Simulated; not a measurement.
# Ru2Si2U, r2SCAN: a self-consistent calculation at fixed positions

Program: an electronic-structure code (development build), plane waves with its own PAW datasets. The cell matches entry 1539563 of the Crystallography Open Database, at 1.010 times its volume per atom.

## Input

Lengths are in Å, energies in eV and positions fractional. Keys for the starting density, mixing and convergence are left out.

```yaml
crystal:
  lattice:
    - [0.0, 4.210276, 0.0]
    - [4.210276, 0.0, 0.0]
    - [2.105138, 2.105138, -4.889077]
  atoms:
    - { symbol: Ru, position: [0.75, 0.25, 0.5] }
    - { symbol: Ru, position: [0.25, 0.75, 0.5] }
    - { symbol: Si, position: [0.371, 0.371, 0.258] }
    - { symbol: Si, position: [0.629, 0.629, 0.742] }
    - { symbol: U, position: [0.0, 0.0, 0.0] }
kpoints:
  mp_grid: { grid: [5, 5, 4], shift: [0.0, 0.0, 0.5] }
magnetization:
  spin_polarized: false
scf:
  occupations: { method: gaussian, width: 0.1186 }
  lower_state_search: standard
hamiltonian:
  pseudopotentials: { kind: paw }
  xc: r2scan
basis:
  ecutwfc: 500
```

## Result

- Free energy: -27161.8764 eV per cell, -5432.3753 eV per atom (its zero depends on the PAW datasets)
- Energy extrapolated to zero smearing: -27161.8634 eV per cell
- Valence electrons: 54
- k-points at the start of the run: 30
- Spin: not polarised

Electrons near each atom are the smooth valence density's integral over a sphere (radii in Å: Ru 1.40, Si 1.40, U 1.40). The spheres may overlap, only waves up to 11 Å⁻¹ are summed, and the values aren't ionic charges.

| Atom | Electrons |
|---|---|
| Ru 1 | 15.41 |
| Ru 2 | 15.41 |
| Si 3 | 3.86 |
| Si 4 | 3.86 |
| U 5 | 10.70 |

Long-wave Fourier components of the smooth valence density, as the integral over the cell of the density times exp(-iG·r), in electrons:

| h k l | d, Å | Re | Im |
|---|---|---|---|
| 0 0 1 | 4.889 | -17.0 | 0.00 |
| 0 1 0 | 3.867 | 5.07 | 0.00 |
| 0 1 1 | 3.867 | 5.07 | 0.00 |
| 1 0 0 | 3.867 | 5.07 | 0.00 |
| 1 0 1 | 3.867 | 5.07 | 0.00 |
| 1 1 1 | 2.977 | -11.9 | 0.00 |
| 1 -1 0 | 2.977 | -11.9 | 0.00 |
| 0 1 2 | 2.577 | 4.97 | 0.00 |
| 0 1 -1 | 2.577 | 4.97 | 0.00 |
| 1 0 2 | 2.577 | 4.97 | 0.00 |
| 1 0 -1 | 2.577 | 4.97 | 0.00 |
| 1 1 0 | 2.543 | 20.0 | 0.00 |
| 1 1 2 | 2.543 | 20.0 | 0.00 |
| 1 -1 1 | 2.543 | 20.0 | 0.00 |

This state isn't known to be the ground state.
